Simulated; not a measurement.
# C2, r2SCAN: a self-consistent calculation at fixed positions

Program: an electronic-structure code (development build), plane waves with its own PAW datasets. The system is an isolated atom, molecule or cluster in a periodic box.

## Input

Lengths are in Å, energies in eV and positions fractional. Keys for the starting density, mixing and convergence are left out.

```yaml
crystal:
  lattice:
    - [10.766746, 0.0, 0.0]
    - [0.0, 8.816376, 0.0]
    - [0.0, 0.0, 10.960552]
  atoms:
    - { symbol: C, position: [0.869211, 0.450629, 0.756421] }
    - { symbol: C, position: [0.723225, 0.438259, 0.700812] }
kpoints:
  mp_grid: { grid: [1, 1, 1], shift: [0.0, 0.0, 0.0] }
magnetization:
  spin_polarized: false
scf:
  occupations: { method: fermi_dirac, width: 0.0983 }
  lower_state_search: "off"
hamiltonian:
  pseudopotentials: { kind: paw }
  xc: r2scan
basis:
  ecutwfc: 500
```

## Result

- Free energy: -491.4285 eV per cell, -245.7142 eV per atom (its zero depends on the PAW datasets)
- Energy extrapolated to zero smearing: -491.2566 eV per cell
- Valence electrons: 8
- k-points at the start of the run: 1
- Spin: not polarised

Electrons near each atom are the smooth valence density's integral over a sphere (radii in Å: C 1.06). The spheres may overlap, only waves up to 11 Å⁻¹ are summed, and the values aren't ionic charges.

| Atom | Electrons |
|---|---|
| C 1 | 3.14 |
| C 2 | 3.14 |

Long-wave Fourier components of the smooth valence density, as its integral over the cell times exp(-iG·r), in electrons:

| h k l | d, Å | Re | Im |
|---|---|---|---|
| 0 0 1 | 10.961 | -1.00 | 7.42 |
| 1 0 0 | 10.767 | 1.93 | 6.46 |
| 0 1 0 | 8.816 | -6.95 | -2.53 |
| 1 0 1 | 7.681 | -5.64 | 0.89 |
| 1 0 -1 | 7.681 | 6.30 | -2.85 |
| 0 1 1 | 6.870 | 3.20 | -6.09 |
| 0 1 -1 | 6.870 | -1.49 | 6.82 |
| 1 1 0 | 6.821 | 0.36 | -6.10 |
| 1 -1 0 | 6.821 | -3.81 | -5.12 |
| 1 1 1 | 5.791 | 5.03 | 0.98 |
| 1 1 -1 | 5.791 | -6.31 | 0.48 |
| 1 -1 1 | 5.791 | 4.78 | -2.64 |
| 1 -1 -1 | 5.791 | -4.65 | 4.54 |
| 0 0 2 | 5.480 | -5.93 | -1.63 |

This state isn't known to be the ground state.
